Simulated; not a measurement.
# Cl4F12, a composed functional: a self-consistent calculation at fixed positions

Program: an electronic-structure code (development build), plane waves with its own PAW datasets. The cell matches entry 1529706 of the Crystallography Open Database, at 0.999 times its volume per atom.

## Input

Lengths are in Å, energies in eV and positions fractional. Keys for the starting density, mixing and convergence are left out.

```yaml
crystal:
  lattice:
    - [8.816841, 0.0, 0.0]
    - [0.0, 6.087819, 0.0]
    - [0.0, 0.0, 4.518381]
  atoms:
    - { symbol: Cl, position: [0.1582, 0.25, 0.379] }
    - { symbol: Cl, position: [0.3418, 0.75, 0.879] }
    - { symbol: Cl, position: [0.6582, 0.25, 0.121] }
    - { symbol: Cl, position: [0.8418, 0.75, 0.621] }
    - { symbol: F, position: [0.0422, 0.25, 0.101] }
    - { symbol: F, position: [0.4578, 0.75, 0.601] }
    - { symbol: F, position: [0.5422, 0.25, 0.399] }
    - { symbol: F, position: [0.9578, 0.75, 0.899] }
    - { symbol: F, position: [0.1517, 0.5315, 0.3634] }
    - { symbol: F, position: [0.3483, 0.4685, 0.8634] }
    - { symbol: F, position: [0.6517, 0.9685, 0.1366] }
    - { symbol: F, position: [0.8483, 0.0315, 0.6366] }
    - { symbol: F, position: [0.8483, 0.4685, 0.6366] }
    - { symbol: F, position: [0.6517, 0.5315, 0.1366] }
    - { symbol: F, position: [0.3483, 0.0315, 0.8634] }
    - { symbol: F, position: [0.1517, 0.9685, 0.3634] }
kpoints:
  mp_grid: { grid: [2, 3, 4], shift: [0.0, 0.5, 0.5] }
magnetization:
  spin_polarized: false
scf:
  occupations: { method: fermi_dirac, width: 0.0178 }
  lower_state_search: "off"
hamiltonian:
  pseudopotentials: { kind: paw }
  xc: { exchange: r2scan, correlation: pbe }
basis:
  ecutwfc: 500
```

## Result

- Free energy: -14026.3112 eV per cell, -876.6445 eV per atom (its zero depends on the PAW datasets)
- Energy extrapolated to zero smearing: -14026.3112 eV per cell
- Valence electrons: 112
- k-points at the start of the run: 8
- Spin: not polarised

Electrons near each atom are the smooth valence density's integral over a sphere (radii in Å: Cl 1.28, F 0.96). The spheres may overlap, only waves up to 11 Å⁻¹ are summed, and the values aren't ionic charges.

| Atom | Electrons |
|---|---|
| Cl 1 | 7.07 |
| Cl 2 | 7.07 |
| Cl 3 | 7.07 |
| Cl 4 | 7.07 |
| F 5 | 6.73 |
| F 6 | 6.73 |
| F 7 | 6.73 |
| F 8 | 6.73 |
| F 9 | 6.73 |
| F 10 | 6.73 |
| F 11 | 6.73 |
| F 12 | 6.73 |
| F 13 | 6.73 |
| F 14 | 6.73 |
| F 15 | 6.73 |
| F 16 | 6.73 |

Long-wave Fourier components of the smooth valence density, as its integral over the cell times exp(-iG·r), in electrons:

| h k l | d, Å | Re | Im |
|---|---|---|---|
| 2 0 0 | 4.408 | -2.74 | 0.00 |
| 1 0 1 | 4.021 | -6.75 | 0.00 |
| 1 0 -1 | 4.021 | -6.75 | 0.00 |
| 0 1 1 | 3.628 | -17.6 | 0.00 |
| 0 1 -1 | 3.628 | 17.6 | 0.00 |
| 2 1 0 | 3.571 | -17.1 | 0.00 |
| 2 -1 0 | 3.571 | 17.1 | 0.00 |
| 1 1 1 | 3.355 | -0.68 | 0.00 |
| 1 1 -1 | 3.355 | -0.68 | 0.00 |
| 1 -1 1 | 3.355 | 0.68 | 0.00 |
| 1 -1 -1 | 3.355 | 0.68 | 0.00 |
| 2 0 1 | 3.155 | -46.3 | 0.00 |
| 2 0 -1 | 3.155 | 46.3 | 0.00 |
| 0 2 0 | 3.044 | 5.89 | 0.00 |

This state isn't known to be the ground state.
